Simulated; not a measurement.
# O8Hg2Mo2, PBE: a self-consistent calculation at fixed positions

Program: an electronic-structure code (development build), plane waves with its own PAW datasets. The cell is a known structure type with other elements put in, then strained and with its atoms displaced. It was generated, and needn't be a real material.

## Input

Lengths are in Å, energies in eV and positions fractional. Keys for the starting density, mixing and convergence are left out.

```yaml
crystal:
  lattice:
    - [-0.033757, 5.149591, -0.002444]
    - [5.289547, -0.033757, 0.007627]
    - [2.619641, 2.560562, -5.695801]
  atoms:
    - { symbol: O, position: [0.225013, 0.347021, 0.808207] }
    - { symbol: O, position: [0.085188, 0.20623, 0.31264] }
    - { symbol: O, position: [0.951956, 0.849796, 0.808516] }
    - { symbol: O, position: [0.607976, 0.490743, 0.302859] }
    - { symbol: O, position: [0.498762, 0.902542, 0.696758] }
    - { symbol: O, position: [0.655125, 0.045835, 0.186709] }
    - { symbol: O, position: [0.798201, 0.405419, 0.690113] }
    - { symbol: O, position: [0.160688, 0.761592, 0.182358] }
    - { symbol: Hg, position: [0.507511, 0.496987, 0.99861] }
    - { symbol: Hg, position: [0.241893, 0.744597, 0.499156] }
    - { symbol: Mo, position: [0.003559, 0.993445, 0.998376] }
    - { symbol: Mo, position: [0.750628, 0.241865, 0.497383] }
kpoints:
  mp_grid: { grid: [4, 4, 3], shift: [0.0, 0.0, 0.0] }
magnetization:
  spin_polarized: false
scf:
  occupations: { method: fermi_dirac }
  lower_state_search: "off"
hamiltonian:
  pseudopotentials: { kind: paw }
  xc: pbe
basis:
  ecutwfc: 420
```

## Result

- Free energy: -42074.3483 eV per cell, -3506.1957 eV per atom (its zero depends on the PAW datasets)
- Energy extrapolated to zero smearing: -42074.3482 eV per cell
- Valence electrons: 116
- k-points at the start of the run: 26
- Spin: not polarised

Electrons near each atom are the smooth valence density's integral over a sphere (radii in Å: O 0.95, Hg 1.40, Mo 1.40). The spheres may overlap, only waves up to 11 Å⁻¹ are summed, and the values aren't ionic charges.

| Atom | Electrons |
|---|---|
| O 1 | 5.65 |
| O 2 | 5.71 |
| O 3 | 5.68 |
| O 4 | 5.65 |
| O 5 | 5.64 |
| O 6 | 5.64 |
| O 7 | 5.63 |
| O 8 | 5.68 |
| Hg 9 | 18.39 |
| Hg 10 | 18.39 |
| Mo 11 | 13.66 |
| Mo 12 | 13.63 |

Long-wave Fourier components of the smooth valence density, as its integral over the cell times exp(-iG·r), in electrons:

| h k l | d, Å | Re | Im |
|---|---|---|---|
| 0 0 1 | 5.698 | 0.63 | 0.23 |
| 0 1 0 | 4.803 | -4.12 | 4.24 |
| 0 1 1 | 4.792 | -3.87 | -3.20 |
| 1 0 1 | 4.694 | -4.21 | 4.66 |
| 1 0 0 | 4.691 | -2.40 | -3.25 |
| 1 -1 0 | 3.714 | -1.04 | -0.78 |
| 1 1 1 | 3.666 | 0.31 | -1.56 |
| 1 -1 1 | 3.115 | 40.9 | -1.02 |
| 1 -1 -1 | 3.107 | 40.8 | -1.78 |
| 0 1 -1 | 3.090 | -0.55 | -0.69 |
| 1 1 0 | 3.085 | 40.9 | -0.05 |
| 0 1 2 | 3.081 | -0.14 | 1.19 |
| 1 1 2 | 3.081 | 41.4 | 2.38 |
| 1 0 2 | 3.058 | -0.74 | -0.32 |

This state isn't known to be the ground state.
